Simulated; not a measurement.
# NaPdS2As2Fe2Li2, r2SCAN: a self-consistent calculation at fixed positions

Program: an electronic-structure code (development build), plane waves with its own PAW datasets. The cell is a stack of two films. It was generated, and needn't be a real material.

## Input

Lengths are in Å, energies in eV and positions fractional. Keys for the starting density, mixing and convergence are left out.

```yaml
crystal:
  lattice:
    - [6.818838, 0.072888, -0.037496]
    - [-0.523582, -3.697743, 0.038258]
    - [-0.043056, -0.074574, 7.520806]
  atoms:
    - { symbol: Na, position: [0.898796, 0.166912, 0.051542] }
    - { symbol: Pd, position: [0.354775, 0.890488, 0.247951] }
    - { symbol: S, position: [0.137282, 0.289681, 0.359495] }
    - { symbol: S, position: [0.57253, 0.505521, 0.136081] }
    - { symbol: As, position: [0.523075, 0.643693, 0.558929] }
    - { symbol: As, position: [0.0532, 0.14954, 0.802968] }
    - { symbol: Fe, position: [0.297316, 0.641972, 0.812027] }
    - { symbol: Fe, position: [0.293909, 0.144817, 0.556117] }
    - { symbol: Li, position: [0.942457, 0.656958, 0.554291] }
    - { symbol: Li, position: [0.628015, 0.143283, 0.806194] }
kpoints:
  mp_grid: { grid: [3, 5, 3], shift: [0.5, 0.5, 0.5] }
magnetization:
  spin_polarized: false
scf:
  occupations: { method: fermi_dirac }
  lower_state_search: "off"
hamiltonian:
  pseudopotentials: { kind: paw }
  xc: r2scan
basis:
  ecutwfc: 500
```

## Result

- Free energy: -29396.8439 eV per cell, -2939.6844 eV per atom (its zero depends on the PAW datasets)
- Energy extrapolated to zero smearing: -29396.7151 eV per cell
- Valence electrons: 107
- k-points at the start of the run: 23
- Spin: not polarised

Electrons near each atom are the smooth valence density's integral over a sphere (radii in Å: Na 1.40, Pd 1.40, S 1.32, As 1.40, Fe 1.40, Li 1.40). The spheres may overlap, only waves up to 11 Å⁻¹ are summed, and the values aren't ionic charges.

| Atom | Electrons |
|---|---|
| Na 1 | 8.58 |
| Pd 2 | 17.26 |
| S 3 | 5.70 |
| S 4 | 5.24 |
| As 5 | 14.18 |
| As 6 | 14.29 |
| Fe 7 | 15.52 |
| Fe 8 | 16.42 |
| Li 9 | 2.58 |
| Li 10 | 2.59 |

Long-wave Fourier components of the smooth valence density, as its integral over the cell times exp(-iG·r), in electrons:

| h k l | d, Å | Re | Im |
|---|---|---|---|
| 0 0 1 | 7.519 | -10.1 | 13.3 |
| 1 0 0 | 6.741 | -13.1 | -37.9 |
| 1 0 -1 | 5.040 | 9.64 | 2.85 |
| 1 0 1 | 4.999 | 23.4 | 21.1 |
| 0 0 2 | 3.760 | -8.93 | -4.77 |
| 0 1 0 | 3.691 | 9.15 | -1.39 |
| 1 -1 0 | 3.465 | 6.62 | 17.4 |
| 2 0 0 | 3.370 | 0.11 | 15.9 |
| 0 1 1 | 3.339 | 6.08 | -11.8 |
| 1 0 -2 | 3.295 | -10.4 | 3.46 |
| 0 1 -1 | 3.288 | -2.80 | 4.17 |
| 1 0 2 | 3.272 | 7.68 | 28.5 |
| 1 -1 -1 | 3.174 | -0.80 | -0.61 |
| 1 -1 1 | 3.120 | -26.4 | 27.6 |

This state isn't known to be the ground state.
